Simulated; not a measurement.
# Cl8VZr6, a composed functional: a self-consistent calculation at fixed positions

Program: an electronic-structure code (development build), plane waves with its own PAW datasets. The cell is a slab in vacuum. It was generated, and needn't be a real material.

## Input

Lengths are in Å, energies in eV and positions fractional. Keys for the starting density, mixing and convergence are left out.

```yaml
crystal:
  lattice:
    - [7.649689, 0.0, 0.0]
    - [3.707859, -6.79532, 0.0]
    - [0.0, 0.0, 19.196978]
  atoms:
    - { symbol: Cl, position: [0.318505, 0.246235, 0.036858] }
    - { symbol: Cl, position: [0.000177, 0.940748, 0.201292] }
    - { symbol: V, position: [0.291896, 0.260883, 0.300675] }
    - { symbol: Zr, position: [0.841597, 0.216717, 0.293253] }
    - { symbol: Zr, position: [0.812542, 0.740409, 0.291616] }
    - { symbol: Zr, position: [0.171782, 0.603782, 0.11207] }
    - { symbol: Zr, position: [0.124367, 0.072044, 0.120962] }
    - { symbol: Zr, position: [0.636054, 0.080086, 0.138574] }
    - { symbol: Zr, position: [0.356594, 0.735472, 0.294246] }
    - { symbol: Cl, position: [0.804767, 0.310495, 0.040475] }
    - { symbol: Cl, position: [0.440733, 0.449169, 0.205829] }
    - { symbol: Cl, position: [0.488576, 0.959673, 0.209184] }
    - { symbol: Cl, position: [0.783327, 0.810934, 0.045319] }
    - { symbol: Cl, position: [0.286838, 0.815918, 0.046905] }
    - { symbol: Cl, position: [0.995558, 0.433309, 0.218513] }
kpoints:
  mp_grid: { grid: [3, 3, 1], shift: [0.5, 0.0, 0.0] }
magnetization:
  spin_polarized: false
scf:
  occupations: { method: fermi_dirac }
  lower_state_search: "off"
hamiltonian:
  pseudopotentials: { kind: paw }
  xc: { exchange: { pbe: 0.37, rpw86: 0.63 }, correlation: vwn5 }
basis:
  ecutwfc: 420
```

## Result

- Free energy: -37337.8029 eV per cell, -2489.1869 eV per atom (its zero depends on the PAW datasets)
- Energy extrapolated to zero smearing: -37337.4130 eV per cell
- Valence electrons: 141
- k-points at the start of the run: 5
- Spin: not polarised

Electrons near each atom are the smooth valence density's integral over a sphere (radii in Å: Cl 1.28, V 1.40, Zr 1.40). The spheres may overlap, only waves up to 11 Å⁻¹ are summed, and the values aren't ionic charges.

| Atom | Electrons |
|---|---|
| Cl 1 | 6.20 |
| Cl 2 | 6.54 |
| V 3 | 11.64 |
| Zr 4 | 9.81 |
| Zr 5 | 9.85 |
| Zr 6 | 9.91 |
| Zr 7 | 10.21 |
| Zr 8 | 10.11 |
| Zr 9 | 9.81 |
| Cl 10 | 6.17 |
| Cl 11 | 6.35 |
| Cl 12 | 6.49 |
| Cl 13 | 6.22 |
| Cl 14 | 6.39 |
| Cl 15 | 6.34 |

Long-wave Fourier components of the smooth valence density, as its integral over the cell times exp(-iG·r), in electrons:

| h k l | d, Å | Re | Im |
|---|---|---|---|
| 0 0 1 | 19.197 | 45.2 | -104 |
| 0 0 2 | 9.598 | -37.5 | -34.2 |
| 0 1 0 | 6.795 | 12.5 | -5.75 |
| 1 0 0 | 6.715 | 5.15 | -11.7 |
| 1 1 0 | 6.617 | -1.99 | 7.70 |
| 0 1 1 | 6.406 | 4.88 | -9.72 |
| 0 1 -1 | 6.406 | 13.3 | 7.05 |
| 0 0 3 | 6.399 | 11.3 | 5.99 |
| 1 0 1 | 6.338 | -4.03 | -9.32 |
| 1 0 -1 | 6.338 | 12.0 | -2.75 |
| 1 1 1 | 6.256 | 8.63 | 8.10 |
| 1 1 -1 | 6.256 | -3.47 | 4.13 |
| 0 1 2 | 5.546 | -0.22 | -9.74 |
| 0 1 -2 | 5.546 | 0.61 | 13.6 |

This state isn't known to be the ground state.
